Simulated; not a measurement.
# Pa4, PBE with spin-orbit coupling: a self-consistent calculation at fixed positions

Program: an electronic-structure code (development build), plane waves with its own PAW datasets. The cell is a known structure type with other elements put in, at an estimated volume. It was generated, and needn't be a real material.

## Input

Lengths are in Å, energies in eV and positions fractional. Keys for the starting density, mixing and convergence are left out.

```yaml
crystal:
  lattice:
    - [1.675257, 2.901628, 0.0]
    - [-1.675257, 2.901628, 0.0]
    - [0.0, 0.0, 10.850108]
  atoms:
    - { symbol: Pa, position: [0.0, 0.0, 0.0] }
    - { symbol: Pa, position: [0.0, 0.0, 0.5] }
    - { symbol: Pa, position: [0.33333, 0.33334, 0.75] }
    - { symbol: Pa, position: [0.66666, 0.66667, 0.25] }
kpoints:
  mp_grid: { grid: [6, 6, 2], shift: [0.0, 0.0, 0.0] }
magnetization:
  noncollinear: true
  spin_orbit: true
scf:
  occupations: { method: fermi_dirac }
hamiltonian:
  pseudopotentials: { kind: paw_fr }
  xc: pbe
basis:
  ecutwfc: 420
```

## Result

- Free energy: -54906.8257 eV per cell, -13726.7064 eV per atom (its zero depends on the PAW datasets)
- Energy extrapolated to zero smearing: -54906.6586 eV per cell
- Valence electrons: 52
- k-points at the start of the run: 14
- Spin: spinor wavefunctions, with every site's spin moment under 0.01 μB

Electrons near each atom are the smooth valence density's integral over a sphere (radii in Å: Pa 1.40). The spheres may overlap, only waves up to 11 Å⁻¹ are summed, and the values aren't ionic charges.

| Atom | Electrons |
|---|---|
| Pa 1 | 9.88 |
| Pa 2 | 9.88 |
| Pa 3 | 9.88 |
| Pa 4 | 9.88 |

Long-wave Fourier components of the smooth valence density, as its integral over the cell times exp(-iG·r), in electrons:

| h k l | d, Å | Re | Im |
|---|---|---|---|
| 0 1 0 | 2.902 | 4.40 | 0.00 |
| 1 0 0 | 2.902 | 4.40 | 0.00 |
| 1 1 0 | 2.902 | 4.40 | 0.00 |
| 0 1 1 | 2.803 | 7.07 | 0.00 |
| 0 1 -1 | 2.803 | -7.07 | 0.00 |
| 1 0 1 | 2.803 | 7.07 | 0.00 |
| 1 0 -1 | 2.803 | -7.07 | 0.00 |
| 1 1 1 | 2.803 | -7.07 | 0.00 |
| 1 1 -1 | 2.803 | 7.07 | 0.00 |
| 0 0 4 | 2.712 | 15.1 | 0.00 |
| 0 1 2 | 2.559 | 9.95 | 0.00 |
| 0 1 -2 | 2.559 | 9.95 | 0.00 |
| 1 0 2 | 2.559 | 9.95 | 0.00 |
| 1 0 -2 | 2.559 | 9.95 | 0.00 |

This state isn't known to be the ground state.
